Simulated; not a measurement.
# Ru4S6Sn2Se, r2SCAN: a self-consistent calculation at fixed positions

Program: an electronic-structure code (development build), plane waves with its own PAW datasets. The cell is a crystal's, with a point defect. It was generated, and needn't be a real material.

## Input

Lengths are in Å, energies in eV and positions fractional. Keys for the starting density, mixing and convergence are left out.

```yaml
crystal:
  lattice:
    - [6.924449, -0.010489, -0.143534]
    - [3.471319, -5.995691, -0.132443]
    - [2.43868, -0.069618, -6.827448]
  atoms:
    - { symbol: Ru, position: [0.289251, 0.499943, 0.459226] }
    - { symbol: Ru, position: [0.665329, 0.501608, 0.05607] }
    - { symbol: Ru, position: [0.367524, 0.182202, 0.039188] }
    - { symbol: Ru, position: [0.566401, 0.838702, 0.493502] }
    - { symbol: S, position: [0.75751, 0.140152, 0.871225] }
    - { symbol: S, position: [0.905821, 0.88197, 0.388009] }
    - { symbol: S, position: [0.604171, 0.478395, 0.380293] }
    - { symbol: S, position: [0.133851, 0.486691, 0.887626] }
    - { symbol: S, position: [0.442467, 0.822803, 0.871644] }
    - { symbol: S, position: [0.293894, 0.167459, 0.393332] }
    - { symbol: Sn, position: [0.102172, 0.794875, 0.987804] }
    - { symbol: Sn, position: [0.940046, 0.166475, 0.487211] }
    - { symbol: Se, position: [0.802022, 0.836589, 0.800391] }
kpoints:
  mp_grid: { grid: [3, 3, 3], shift: [0.5, 0.5, 0.0] }
magnetization:
  spin_polarized: false
scf:
  occupations: { method: fermi_dirac }
  lower_state_search: "off"
hamiltonian:
  pseudopotentials: { kind: paw }
  xc: r2scan
basis:
  ecutwfc: 500
```

## Result

- Free energy: -46544.1614 eV per cell, -3580.3201 eV per atom (its zero depends on the PAW datasets)
- Energy extrapolated to zero smearing: -46543.9682 eV per cell
- Valence electrons: 144
- k-points at the start of the run: 14
- Spin: not polarised

Electrons near each atom are the smooth valence density's integral over a sphere (radii in Å: Ru 1.40, S 1.32, Sn 1.40, Se 1.40). The spheres may overlap, only waves up to 11 Å⁻¹ are summed, and the values aren't ionic charges.

| Atom | Electrons |
|---|---|
| Ru 1 | 15.27 |
| Ru 2 | 14.97 |
| Ru 3 | 15.05 |
| Ru 4 | 15.01 |
| S 5 | 5.60 |
| S 6 | 5.43 |
| S 7 | 6.04 |
| S 8 | 5.54 |
| S 9 | 5.54 |
| S 10 | 5.62 |
| Sn 11 | 12.46 |
| Sn 12 | 12.44 |
| Se 13 | 15.38 |

Long-wave Fourier components of the smooth valence density, as its integral over the cell times exp(-iG·r), in electrons:

| h k l | d, Å | Re | Im |
|---|---|---|---|
| 0 0 1 | 6.774 | 3.06 | 1.80 |
| 0 1 0 | 5.990 | 3.38 | 11.2 |
| 1 0 0 | 5.704 | -9.78 | 5.01 |
| 1 1 0 | 5.685 | -4.36 | 11.1 |
| 1 1 1 | 5.269 | -12.6 | -3.23 |
| 1 0 1 | 5.214 | -11.6 | 10.2 |
| 0 1 1 | 4.532 | -18.0 | 14.7 |
| 0 1 -1 | 4.444 | 12.8 | -10.1 |
| 1 0 -1 | 3.827 | 11.4 | -7.94 |
| 1 1 -1 | 3.795 | 8.70 | 12.1 |
| 1 1 2 | 3.437 | -8.33 | -7.76 |
| 2 1 1 | 3.434 | -1.98 | 0.19 |
| 1 -1 0 | 3.405 | 21.6 | 6.80 |
| 1 0 2 | 3.402 | -9.32 | -8.22 |

This state isn't known to be the ground state.
